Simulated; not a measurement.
# F11Si2VNaCl, PBE: a self-consistent calculation at fixed positions

Program: an electronic-structure code (development build), plane waves with its own PAW datasets. The cell is a crystal's, with a point defect. It was generated, and needn't be a real material.

## Input

Lengths are in Å, energies in eV and positions fractional. Keys for the starting density, mixing and convergence are left out.

```yaml
crystal:
  lattice:
    - [4.704451, 3.464356, -0.025961]
    - [4.770825, -3.553768, -0.025882]
    - [3.581332, -0.033339, -7.423201]
  atoms:
    - { symbol: F, position: [0.277524, 0.268488, 0.87743] }
    - { symbol: F, position: [0.737051, 0.744151, 0.107581] }
    - { symbol: Si, position: [0.508187, 0.51392, 0.758632] }
    - { symbol: Si, position: [0.494012, 0.514035, 0.226708] }
    - { symbol: V, position: [0.010577, 0.002262, 0.496843] }
    - { symbol: F, position: [0.502287, 0.489408, 0.508503] }
    - { symbol: F, position: [0.208777, 0.810373, 0.696726] }
    - { symbol: F, position: [0.193813, 0.785155, 0.310986] }
    - { symbol: F, position: [0.783401, 0.208161, 0.302377] }
    - { symbol: F, position: [0.780377, 0.217851, 0.711069] }
    - { symbol: F, position: [0.351001, 0.656215, 0.991523] }
    - { symbol: F, position: [0.676104, 0.305213, 0.001272] }
    - { symbol: Na, position: [0.004978, 0.00194, 0.995267] }
    - { symbol: F, position: [0.255322, 0.247385, 0.353057] }
    - { symbol: F, position: [0.739098, 0.732954, 0.665642] }
    - { symbol: Cl, position: [0.089904, 0.409767, 0.125572] }
kpoints:
  mp_grid: { grid: [4, 4, 3], shift: [0.0, 0.0, 0.5] }
magnetization:
  spin_polarized: false
scf:
  occupations: { method: gaussian, width: 0.0672 }
  lower_state_search: "off"
hamiltonian:
  pseudopotentials: { kind: paw }
  xc: pbe
basis:
  ecutwfc: 420
```

## Result

- Free energy: -15638.5440 eV per cell, -977.4090 eV per atom (its zero depends on the PAW datasets)
- Energy extrapolated to zero smearing: -15638.5063 eV per cell
- Valence electrons: 114
- k-points at the start of the run: 26
- Spin: not polarised

Electrons near each atom are the smooth valence density's integral over a sphere (radii in Å: F 0.96, Si 1.40, V 1.40, Na 1.40, Cl 1.28). The spheres may overlap, only waves up to 11 Å⁻¹ are summed, and the values aren't ionic charges.

| Atom | Electrons |
|---|---|
| F 1 | 6.62 |
| F 2 | 6.64 |
| Si 3 | 3.05 |
| Si 4 | 2.81 |
| V 5 | 11.52 |
| F 6 | 6.62 |
| F 7 | 6.63 |
| F 8 | 6.63 |
| F 9 | 6.61 |
| F 10 | 6.63 |
| F 11 | 6.63 |
| F 12 | 6.62 |
| Na 13 | 8.29 |
| F 14 | 6.63 |
| F 15 | 6.65 |
| Cl 16 | 6.07 |

Long-wave Fourier components of the smooth valence density, as its integral over the cell times exp(-iG·r), in electrons:

| h k l | d, Å | Re | Im |
|---|---|---|---|
| 0 0 1 | 7.404 | 2.58 | -2.50 |
| 0 1 0 | 5.460 | 2.17 | -4.35 |
| 1 0 0 | 5.369 | 9.48 | -2.71 |
| 0 1 1 | 5.140 | -12.2 | 0.32 |
| 1 0 1 | 5.065 | -7.10 | -4.04 |
| 1 1 1 | 4.684 | -8.72 | 5.58 |
| 1 1 0 | 4.255 | 34.2 | -0.12 |
| 0 1 -1 | 3.901 | -3.33 | -3.58 |
| 1 0 -1 | 3.867 | 0.90 | 5.34 |
| 1 1 2 | 3.716 | 11.3 | 5.48 |
| 0 0 2 | 3.702 | 9.60 | -2.00 |
| 0 1 2 | 3.566 | 22.2 | 4.39 |
| 1 0 2 | 3.541 | 21.9 | -3.28 |
| 1 -1 0 | 3.509 | 19.4 | 1.60 |

This state isn't known to be the ground state.
